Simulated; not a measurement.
# TaFeN2, r2SCAN: a self-consistent calculation at fixed positions

Program: an electronic-structure code (development build), plane waves with its own PAW datasets. The cell is a known structure type with other elements put in, at an estimated volume. It was generated, and needn't be a real material.

## Input

Lengths are in Å, energies in eV and positions fractional. Keys for the starting density, mixing and convergence are left out.

```yaml
crystal:
  lattice:
    - [3.101588, 0.0, 0.0]
    - [-1.550794, 2.686058, 0.0]
    - [0.0, -1.790702, 5.748886]
  atoms:
    - { symbol: Ta, position: [0.5, 0.0, 0.5] }
    - { symbol: Fe, position: [0.0, 0.0, 0.0] }
    - { symbol: "N", position: [0.119, 0.238, 0.357] }
    - { symbol: "N", position: [0.881, 0.762, 0.643] }
kpoints:
  mp_grid: { grid: [7, 7, 3], shift: [0.0, 0.0, 0.0] }
magnetization:
  spin_polarized: false
scf:
  occupations: { method: fermi_dirac }
  lower_state_search: "off"
hamiltonian:
  pseudopotentials: { kind: paw }
  xc: r2scan
basis:
  ecutwfc: 500
```

## Result

- Free energy: -15198.7344 eV per cell, -3799.6836 eV per atom (its zero depends on the PAW datasets)
- Energy extrapolated to zero smearing: -15198.6331 eV per cell
- Valence electrons: 39
- k-points at the start of the run: 44
- Spin: not polarised

Electrons near each atom are the smooth valence density's integral over a sphere (radii in Å: Ta 1.40, Fe 1.40, N 1.02). The spheres may overlap, only waves up to 11 Å⁻¹ are summed, and the values aren't ionic charges.

| Atom | Electrons |
|---|---|
| Ta 1 | 12.40 |
| Fe 2 | 15.36 |
| N 3 | 5.31 |
| N 4 | 5.31 |

Long-wave Fourier components of the smooth valence density, as its integral over the cell times exp(-iG·r), in electrons:

| h k l | d, Å | Re | Im |
|---|---|---|---|
| 0 0 1 | 5.749 | -1.69 | 0.00 |
| 0 0 2 | 2.874 | 15.9 | 0.00 |
| 0 1 -1 | 2.654 | 9.59 | 0.00 |
| 1 0 0 | 2.654 | 9.59 | 0.00 |
| 1 -1 0 | 2.654 | 9.59 | 0.00 |
| 0 1 0 | 2.564 | 16.0 | 0.00 |
| 1 0 -1 | 2.564 | 16.0 | 0.00 |
| 1 -1 1 | 2.564 | 16.0 | 0.00 |
| 0 1 -2 | 2.280 | 8.69 | 0.00 |
| 1 0 1 | 2.280 | 8.69 | 0.00 |
| 1 -1 -1 | 2.280 | 8.69 | 0.00 |
| 0 1 1 | 2.119 | 1.00 | 0.00 |
| 1 0 -2 | 2.119 | 1.00 | 0.00 |
| 1 -1 2 | 2.119 | 1.00 | 0.00 |

This state isn't known to be the ground state.
